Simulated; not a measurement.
# SrFeO3, HSE06: a self-consistent calculation at fixed positions

Program: an electronic-structure code (development build), plane waves with its own PAW datasets. The cell is a known structure type with other elements put in, at an estimated volume. It was generated, and needn't be a real material.

## Input

Lengths are in Å, energies in eV and positions fractional. Keys for the starting density, mixing and convergence are left out.

```yaml
crystal:
  lattice:
    - [3.784137, 0.0, 0.0]
    - [0.0, 3.784137, 0.0]
    - [0.0, 0.0, 3.784137]
  atoms:
    - { symbol: Sr, position: [0.0, 0.0, 0.0] }
    - { symbol: Fe, position: [0.5, 0.5, 0.5], spin: 4.0 }
    - { symbol: O, position: [0.0, 0.5, 0.5] }
    - { symbol: O, position: [0.5, 0.0, 0.5] }
    - { symbol: O, position: [0.5, 0.5, 0.0] }
kpoints:
  mp_grid: { grid: [3, 3, 3], shift: [0, 0, 0] }
magnetization:
  spin_polarized: true
scf:
  occupations: { method: fermi_dirac, width: 0.0616 }
hamiltonian:
  pseudopotentials: { kind: paw }
  xc: hse06
basis:
  ecutwfc: 420
```

## Result

The hybrid ran on the mesh above. Its free energy and density were then corrected to a 5×5×5 mesh, by adding the change that a PBE run showed between the two meshes.

- Free energy: -9730.0635 eV per cell, -1946.0127 eV per atom (its zero depends on the PAW datasets)
- Valence electrons: 44
- Spin: collinear
- Total spin moment of the cell: about 3.5 μB

Electrons near each atom are the smooth valence density's integral over a sphere (radii in Å: Sr 1.40, Fe 1.40, O 0.95). The spheres may overlap, only waves up to 11 Å⁻¹ are summed, and the values aren't ionic charges. The spin moments are the program's own, from other spheres that don't overlap.

| Atom | Electrons | Spin moment, μB |
|---|---|---|
| Sr 1 | 8.10 | 0.00 |
| Fe 2 | 16.86 | 3.45 |
| O 3 | 5.75 | 0.05 |
| O 4 | 5.76 | 0.05 |
| O 5 | 5.75 | 0.05 |

Long-wave Fourier components of the smooth valence density, as its integral over the cell times exp(-iG·r), in electrons:

| h k l | d, Å | Re | Im |
|---|---|---|---|
| 0 0 1 | 3.784 | -11.6 | 0.00 |
| 0 1 0 | 3.784 | -11.6 | 0.00 |
| 1 0 0 | 3.784 | -11.6 | 0.00 |
| 0 1 1 | 2.676 | 10.2 | 0.00 |
| 0 1 -1 | 2.676 | 10.2 | 0.00 |
| 1 0 1 | 2.676 | 10.2 | 0.00 |
| 1 0 -1 | 2.676 | 10.2 | 0.00 |
| 1 1 0 | 2.676 | 10.2 | 0.00 |
| 1 -1 0 | 2.676 | 10.2 | 0.00 |
| 1 1 1 | 2.185 | 4.08 | 0.00 |
| 1 1 -1 | 2.185 | 4.08 | 0.00 |
| 1 -1 1 | 2.185 | 4.08 | 0.00 |
| 1 -1 -1 | 2.185 | 4.08 | 0.00 |
| 0 0 2 | 1.892 | 18.2 | 0.00 |

This state isn't known to be the ground state. A hybrid can settle in a wrong state on a partly filled d or f shell, so these values are doubtful.
